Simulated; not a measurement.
# O4S12Na12P4, a composed functional: a self-consistent calculation at fixed positions

Program: an electronic-structure code (development build), plane waves with its own PAW datasets. The cell is a slab in vacuum. It was generated, and needn't be a real material.

## Input

Lengths are in Å, energies in eV and positions fractional. Keys for the starting density, mixing and convergence are left out.

```yaml
crystal:
  lattice:
    - [9.575735, 0.0, 0.0]
    - [-1.041952, -7.268259, 0.0]
    - [0.0, 0.0, 20.326166]
  atoms:
    - { symbol: O, position: [0.329896, 0.821496, 0.068464] }
    - { symbol: O, position: [0.716487, 0.857614, 0.288648] }
    - { symbol: O, position: [0.871853, 0.200798, 0.047158] }
    - { symbol: O, position: [0.296399, 0.26238, 0.268483] }
    - { symbol: S, position: [0.56732, 0.635377, 0.102571] }
    - { symbol: S, position: [0.975538, 0.690775, 0.326313] }
    - { symbol: S, position: [0.915157, 0.418322, 0.158453] }
    - { symbol: S, position: [0.321441, 0.447706, 0.386017] }
    - { symbol: Na, position: [0.394981, 0.340684, 0.173785] }
    - { symbol: Na, position: [0.815507, 0.408501, 0.402733] }
    - { symbol: Na, position: [0.097704, 0.710386, 0.103014] }
    - { symbol: Na, position: [0.505536, 0.740699, 0.324899] }
    - { symbol: Na, position: [0.756042, 0.912646, 0.035672] }
    - { symbol: Na, position: [0.157626, 0.950461, 0.263264] }
    - { symbol: Na, position: [0.34176, 0.080779, 0.007824] }
    - { symbol: Na, position: [0.736739, 0.140111, 0.23892] }
    - { symbol: S, position: [0.327146, 0.7324, 0.212345] }
    - { symbol: S, position: [0.747095, 0.783291, 0.430008] }
    - { symbol: S, position: [0.19236, 0.314859, 0.075504] }
    - { symbol: S, position: [0.593019, 0.371108, 0.305414] }
    - { symbol: S, position: [0.554549, 0.073082, 0.130024] }
    - { symbol: S, position: [0.965138, 0.115767, 0.352307] }
    - { symbol: S, position: [0.981795, 0.982573, 0.160101] }
    - { symbol: S, position: [0.378001, 0.025381, 0.382265] }
    - { symbol: P, position: [0.42174, 0.823581, 0.124687] }
    - { symbol: P, position: [0.843494, 0.85976, 0.345846] }
    - { symbol: P, position: [0.980314, 0.226522, 0.103221] }
    - { symbol: P, position: [0.387194, 0.27983, 0.327163] }
    - { symbol: Na, position: [0.697212, 0.374956, 0.041822] }
    - { symbol: Na, position: [0.117302, 0.426969, 0.267603] }
    - { symbol: Na, position: [0.752781, 0.666098, 0.213695] }
    - { symbol: Na, position: [0.153841, 0.729381, 0.435728] }
kpoints:
  mp_grid: { grid: [2, 3, 1], shift: [0.0, 0.0, 0.0] }
magnetization:
  spin_polarized: false
scf:
  occupations: { method: fermi_dirac, width: 0.1121 }
  lower_state_search: "off"
hamiltonian:
  pseudopotentials: { kind: paw }
  xc: { exchange: rpbe, correlation: pbe }
basis:
  ecutwfc: 420
```

## Result

- Free energy: -34071.4499 eV per cell, -1064.7328 eV per atom (its zero depends on the PAW datasets)
- Energy extrapolated to zero smearing: -34071.3851 eV per cell
- Valence electrons: 224
- k-points at the start of the run: 4
- Spin: not polarised

Electrons near each atom are the smooth valence density's integral over a sphere (radii in Å: O 0.95, S 1.32, Na 1.40, P 1.39). The spheres may overlap, only waves up to 11 Å⁻¹ are summed, and the values aren't ionic charges.

| Atom | Electrons |
|---|---|
| O 1 | 5.98 |
| O 2 | 5.77 |
| O 3 | 5.88 |
| O 4 | 5.98 |
| S 5 | 5.44 |
| S 6 | 5.68 |
| S 7 | 5.61 |
| S 8 | 5.67 |
| Na 9 | 8.35 |
| Na 10 | 8.19 |
| Na 11 | 8.28 |
| Na 12 | 8.34 |
| Na 13 | 8.24 |
| Na 14 | 8.34 |
| Na 15 | 8.23 |
| Na 16 | 8.31 |
| S 17 | 5.47 |
| S 18 | 5.50 |
| S 19 | 5.41 |
| S 20 | 5.53 |
| S 21 | 5.47 |
| S 22 | 5.45 |
| S 23 | 5.43 |
| S 24 | 5.34 |
| P 25 | 6.98 |
| P 26 | 6.28 |
| P 27 | 6.56 |
| P 28 | 7.16 |
| Na 29 | 8.25 |
| Na 30 | 8.28 |
| Na 31 | 8.36 |
| Na 32 | 8.13 |

Long-wave Fourier components of the smooth valence density, as the integral over the cell of the density times exp(-iG·r), in electrons:

| h k l | d, Å | Re | Im |
|---|---|---|---|
| 0 0 1 | 20.326 | 29.1 | -153 |
| 0 0 2 | 10.163 | -23.0 | -8.51 |
| 1 0 0 | 9.479 | 0.12 | 2.32 |
| 1 0 1 | 8.591 | -6.22 | 0.89 |
| 1 0 -1 | 8.591 | -6.25 | 2.19 |
| 0 1 0 | 7.268 | 5.82 | 4.32 |
| 1 0 2 | 6.932 | -0.17 | 5.12 |
| 1 0 -2 | 6.932 | 1.94 | 2.68 |
| 0 1 1 | 6.844 | 16.1 | -13.2 |
| 0 1 -1 | 6.844 | 7.93 | -15.0 |
| 0 0 3 | 6.775 | 29.5 | -33.6 |
| 1 -1 0 | 6.209 | 0.40 | -0.78 |
| 1 -1 1 | 5.938 | -3.86 | -3.09 |
| 1 -1 -1 | 5.938 | -10.2 | 11.4 |

This state isn't known to be the ground state.
